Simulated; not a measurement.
# Sc2Au2Si2, HSE06: a self-consistent calculation at fixed positions

Program: an electronic-structure code (development build), plane waves with its own PAW datasets. The cell matches entry 1510292 of the Crystallography Open Database, at 0.997 times its volume per atom.

## Input

Lengths are in Å, energies in eV and positions fractional. Keys for the starting density, mixing and convergence are left out.

```yaml
crystal:
  lattice:
    - [4.207192, 0.0, 0.0]
    - [-2.103596, 3.643536, 0.0]
    - [0.0, 0.0, 6.795235]
  atoms:
    - { symbol: Sc, position: [0.0, 0.0, 0.5] }
    - { symbol: Au, position: [0.6667, 0.3333, 0.2158] }
    - { symbol: Au, position: [0.6666, 0.3333, 0.7842] }
    - { symbol: Sc, position: [0.0, 0.0, 0.0] }
    - { symbol: Si, position: [0.3333, 0.6667, 0.297] }
    - { symbol: Si, position: [0.3334, 0.6667, 0.703] }
kpoints:
  mp_grid: { grid: [3, 3, 2], shift: [0, 0, 0] }
magnetization:
  spin_polarized: false
scf:
  occupations: { method: fermi_dirac }
hamiltonian:
  pseudopotentials: { kind: paw }
  xc: hse06
basis:
  ecutwfc: 420
```

## Result

The hybrid ran on the mesh above. Its free energy and density were then corrected to a 5×5×3 mesh, by adding the change that a PBE run showed between the two meshes.

- Free energy: -31853.7717 eV per cell, -5308.9620 eV per atom (its zero depends on the PAW datasets)
- Valence electrons: 68
- k-points at the start of the run: 8
- Spin: not polarised

Electrons near each atom are the smooth valence density's integral over a sphere (radii in Å: Sc 1.40, Au 1.40, Si 1.40). The spheres may overlap, only waves up to 11 Å⁻¹ are summed, and the values aren't ionic charges.

| Atom | Electrons |
|---|---|
| Sc 1 | 9.56 |
| Au 2 | 18.19 |
| Au 3 | 18.19 |
| Sc 4 | 9.50 |
| Si 5 | 3.60 |
| Si 6 | 3.60 |

Long-wave Fourier components of the smooth valence density, as its integral over the cell times exp(-iG·r), in electrons:

| h k l | d, Å | Re | Im |
|---|---|---|---|
| 0 0 1 | 6.795 | 5.48 | 0.00 |
| 0 1 0 | 3.643 | -0.74 | -20.6 |
| 1 0 0 | 3.643 | -0.75 | 20.6 |
| 1 -1 0 | 3.643 | -0.75 | -20.6 |
| 0 0 2 | 3.398 | -12.0 | 0.00 |
| 0 1 1 | 3.211 | -2.27 | -5.26 |
| 0 1 -1 | 3.211 | -2.27 | -5.26 |
| 1 0 1 | 3.211 | -2.27 | 5.25 |
| 1 0 -1 | 3.211 | -2.28 | 5.27 |
| 1 -1 1 | 3.211 | -2.27 | -5.25 |
| 1 -1 -1 | 3.211 | -2.28 | -5.27 |
| 0 1 2 | 2.485 | 19.5 | 14.4 |
| 0 1 -2 | 2.485 | 19.5 | 14.4 |
| 1 0 2 | 2.485 | 19.5 | -14.4 |

This state isn't known to be the ground state.
